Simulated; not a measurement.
# Cd2Se2, PBE: a self-consistent calculation at fixed positions

Program: an electronic-structure code (development build), plane waves with its own PAW datasets. The cell matches entry 9011664 of the Crystallography Open Database, at 0.992 times its volume per atom.

## Input

Lengths are in Å, energies in eV and positions fractional. Keys for the starting density, mixing and convergence are left out.

```yaml
crystal:
  lattice:
    - [4.287229, 0.0, 0.0]
    - [-2.1436145, 3.71284903, 0.0]
    - [0.0, 0.0, 6.9968056]
  atoms:
    - { symbol: Cd, position: [0.66667, 0.33333, 0.0] }
    - { symbol: Cd, position: [0.33334, 0.66667, 0.5] }
    - { symbol: Se, position: [0.66667, 0.33333, 0.375] }
    - { symbol: Se, position: [0.33334, 0.66667, 0.875] }
kpoints:
  mp_grid: { grid: [5, 5, 3], shift: [0.0, 0.0, 0.5] }
magnetization:
  spin_polarized: false
scf:
  occupations: { method: fermi_dirac }
  lower_state_search: "off"
hamiltonian:
  pseudopotentials: { kind: paw }
  xc: pbe
basis:
  ecutwfc: 420
```

## Result

- Free energy: -27449.5027 eV per cell, -6862.3757 eV per atom (its zero depends on the PAW datasets)
- Energy extrapolated to zero smearing: -27449.5026 eV per cell
- Valence electrons: 72
- k-points at the start of the run: 10
- Spin: not polarised

Electrons near each atom are the smooth valence density's integral over a sphere (radii in Å: Cd 1.40, Se 1.40). The spheres may overlap, only waves up to 11 Å⁻¹ are summed, and the values aren't ionic charges.

| Atom | Electrons |
|---|---|
| Cd 1 | 18.78 |
| Cd 2 | 18.78 |
| Se 3 | 15.13 |
| Se 4 | 15.13 |

Long-wave Fourier components of the smooth valence density, as its integral over the cell times exp(-iG·r), in electrons:

| h k l | d, Å | Re | Im |
|---|---|---|---|
| 1 0 0 | 3.713 | -27.5 | 0.00 |
| 1 -1 0 | 3.713 | -27.5 | 0.00 |
| 0 1 0 | 3.713 | -27.5 | 0.00 |
| 0 0 2 | 3.498 | 29.4 | 23.9 |
| 1 0 1 | 3.280 | 14.1 | 10.5 |
| 1 0 -1 | 3.280 | -14.1 | 10.5 |
| 1 -1 1 | 3.280 | -14.1 | -10.5 |
| 1 -1 -1 | 3.280 | 14.1 | -10.5 |
| 0 1 1 | 3.280 | -14.1 | -10.5 |
| 0 1 -1 | 3.280 | 14.1 | -10.5 |
| 0 1 2 | 2.546 | -11.9 | -9.65 |
| 0 1 -2 | 2.546 | -11.9 | 9.65 |
| 1 0 2 | 2.546 | -11.9 | -9.65 |
| 1 0 -2 | 2.546 | -11.9 | 9.65 |

This state isn't known to be the ground state.
